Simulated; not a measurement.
# O8Fe2Cd2, r2SCAN +U: a self-consistent calculation at fixed positions

Program: an electronic-structure code (development build), plane waves with its own PAW datasets. The cell is a known structure type with other elements put in, at an estimated volume. It was generated, and needn't be a real material.

## Input

Lengths are in Å, energies in eV and positions fractional. Keys for the starting density, mixing and convergence are left out.

```yaml
crystal:
  lattice:
    - [0.0, 5.94372826, 0.0]
    - [5.53733631, -2.97186464, 0.0]
    - [1.91732603, 0.0, -4.6819011]
  atoms:
    - { symbol: O, position: [0.1888, 0.1964, 0.968] }
    - { symbol: O, position: [0.9924, 0.8036, 0.532] }
    - { symbol: O, position: [0.8112, 0.8036, 0.032] }
    - { symbol: O, position: [0.0076, 0.1964, 0.468] }
    - { symbol: O, position: [0.4782, 0.2282, 0.5312] }
    - { symbol: O, position: [0.25, 0.7718, 0.9688] }
    - { symbol: O, position: [0.5218, 0.7718, 0.4688] }
    - { symbol: O, position: [0.75, 0.2282, 0.0312] }
    - { symbol: Fe, position: [0.18801, 0.0, 0.75] }
    - { symbol: Fe, position: [0.81199, 0.0, 0.25] }
    - { symbol: Cd, position: [0.5, 0.5, 0.0] }
    - { symbol: Cd, position: [0.0, 0.5, 0.5] }
kpoints:
  mp_grid: { grid: [4, 4, 4], shift: [0.0, 0.0, 0.0] }
magnetization:
  spin_polarized: false
scf:
  occupations: { method: fermi_dirac, width: 0.1118 }
  lower_state_search: "off"
hamiltonian:
  pseudopotentials: { kind: paw }
  xc: r2scan
  hubbard:
    projectors: all-electron-ortho-atomic
    sites: [{ species: Fe, l: d, u_eff: 6.54 }]
basis:
  ecutwfc: 500
```

## Result

- Free energy: -30030.4274 eV per cell, -2502.5356 eV per atom (its zero depends on the PAW datasets)
- Energy extrapolated to zero smearing: -30030.1843 eV per cell
- Valence electrons: 120
- k-points at the start of the run: 24
- Spin: not polarised

Electrons near each atom are the smooth valence density's integral over a sphere (radii in Å: O 0.95, Fe 1.40, Cd 1.40). The spheres may overlap, only waves up to 11 Å⁻¹ are summed, and the values aren't ionic charges.

| Atom | Electrons |
|---|---|
| O 1 | 5.61 |
| O 2 | 5.61 |
| O 3 | 5.61 |
| O 4 | 5.61 |
| O 5 | 5.54 |
| O 6 | 5.54 |
| O 7 | 5.54 |
| O 8 | 5.54 |
| Fe 9 | 17.30 |
| Fe 10 | 17.30 |
| Cd 11 | 18.80 |
| Cd 12 | 18.80 |

Eigenvalues of the Hubbard occupation matrices (for one spin):

- Fe 9 3d: 0.36 0.41 0.44 0.87 0.95
- Fe 10 3d: 0.36 0.41 0.44 0.87 0.95

Long-wave Fourier components of the smooth valence density, as its integral over the cell times exp(-iG·r), in electrons:

| h k l | d, Å | Re | Im |
|---|---|---|---|
| 1 0 0 | 5.142 | 14.7 | 0.00 |
| 1 -1 0 | 5.142 | 14.7 | 0.00 |
| 0 1 0 | 5.124 | 3.83 | 0.00 |
| 1 0 1 | 3.845 | 0.08 | 0.00 |
| 1 -1 -1 | 3.845 | -0.08 | 0.00 |
| 1 0 -1 | 3.174 | -49.3 | 0.00 |
| 1 -1 1 | 3.174 | 49.3 | 0.00 |
| 1 1 1 | 2.985 | 47.2 | 0.00 |
| 1 -2 -1 | 2.985 | -47.2 | 0.00 |
| 2 -1 0 | 2.972 | -37.6 | 0.00 |
| 1 1 0 | 2.962 | 10.5 | 0.00 |
| 1 -2 0 | 2.962 | 10.5 | 0.00 |
| 2 0 0 | 2.571 | 11.3 | 0.00 |
| 2 -2 0 | 2.571 | 11.3 | 0.00 |

This state isn't known to be the ground state.
